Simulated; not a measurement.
# I2O2Cl2Ca4Au4Pb2, r2SCAN: a self-consistent calculation at fixed positions

Program: an electronic-structure code (development build), plane waves with its own PAW datasets. The cell is a stack of two films. It was generated, and needn't be a real material.

## Input

Lengths are in Å, energies in eV and positions fractional. Keys for the starting density, mixing and convergence are left out.

```yaml
crystal:
  lattice:
    - [7.930706, -0.005163, 0.047339]
    - [0.002354, -3.670683, 0.055362]
    - [0.07551, -0.193693, 12.717625]
  atoms:
    - { symbol: I, position: [0.798988, 0.347477, 0.229555] }
    - { symbol: I, position: [0.551253, 0.842287, 0.080492] }
    - { symbol: O, position: [0.658245, 0.829612, 0.23505] }
    - { symbol: O, position: [0.712078, 0.355797, 0.080814] }
    - { symbol: Cl, position: [0.021499, 0.832141, 0.236368] }
    - { symbol: Cl, position: [0.312896, 0.336634, 0.074622] }
    - { symbol: Ca, position: [0.942418, 0.347312, 0.923242] }
    - { symbol: Ca, position: [0.088061, 0.342518, 0.599641] }
    - { symbol: Ca, position: [0.605095, 0.364232, 0.713044] }
    - { symbol: Ca, position: [0.465868, 0.353489, 0.375163] }
    - { symbol: Au, position: [0.411973, 0.851089, 0.575244] }
    - { symbol: Au, position: [0.665816, 0.860177, 0.885468] }
    - { symbol: Au, position: [0.171186, 0.906543, 0.415569] }
    - { symbol: Au, position: [0.901219, 0.891631, 0.736608] }
    - { symbol: Pb, position: [0.781641, 0.883124, 0.492504] }
    - { symbol: Pb, position: [0.279142, 0.867178, 0.807697] }
kpoints:
  mp_grid: { grid: [3, 5, 2], shift: [0.5, 0.0, 0.5] }
magnetization:
  spin_polarized: false
scf:
  occupations: { method: fermi_dirac }
  lower_state_search: "off"
hamiltonian:
  pseudopotentials: { kind: paw }
  xc: r2scan
basis:
  ecutwfc: 500
```

## Result

- Free energy: -102140.8584 eV per cell, -6383.8036 eV per atom (its zero depends on the PAW datasets)
- Energy extrapolated to zero smearing: -102140.7494 eV per cell
- Valence electrons: 204
- k-points at the start of the run: 15
- Spin: not polarised

Electrons near each atom are the smooth valence density's integral over a sphere (radii in Å: I 1.40, O 0.95, Cl 1.28, Ca 1.40, Au 1.40, Pb 1.40). The spheres may overlap, only waves up to 11 Å⁻¹ are summed, and the values aren't ionic charges.

| Atom | Electrons |
|---|---|
| I 1 | 15.30 |
| I 2 | 15.17 |
| O 3 | 5.71 |
| O 4 | 5.69 |
| Cl 5 | 6.33 |
| Cl 6 | 6.24 |
| Ca 7 | 8.42 |
| Ca 8 | 8.50 |
| Ca 9 | 8.54 |
| Ca 10 | 8.39 |
| Au 11 | 17.89 |
| Au 12 | 18.05 |
| Au 13 | 17.88 |
| Au 14 | 18.00 |
| Pb 15 | 12.03 |
| Pb 16 | 12.01 |

Long-wave Fourier components of the smooth valence density, as its integral over the cell times exp(-iG·r), in electrons:

| h k l | d, Å | Re | Im |
|---|---|---|---|
| 0 0 1 | 12.713 | -8.23 | 11.5 |
| 1 0 0 | 7.930 | -11.5 | 26.0 |
| 1 0 1 | 6.765 | -7.53 | 31.3 |
| 1 0 -1 | 6.693 | -14.8 | 24.0 |
| 0 0 2 | 6.356 | -4.80 | -0.42 |
| 1 0 2 | 4.989 | -13.2 | -5.07 |
| 1 0 -2 | 4.931 | -23.1 | -31.9 |
| 0 0 3 | 4.237 | -18.4 | -6.20 |
| 2 0 0 | 3.965 | -11.2 | -1.52 |
| 2 0 1 | 3.798 | -13.4 | -3.59 |
| 2 0 -1 | 3.773 | 10.7 | -17.1 |
| 1 0 3 | 3.756 | -16.4 | -4.41 |
| 1 0 -3 | 3.719 | 16.3 | -13.7 |
| 0 1 0 | 3.669 | 35.2 | 30.5 |

This state isn't known to be the ground state.
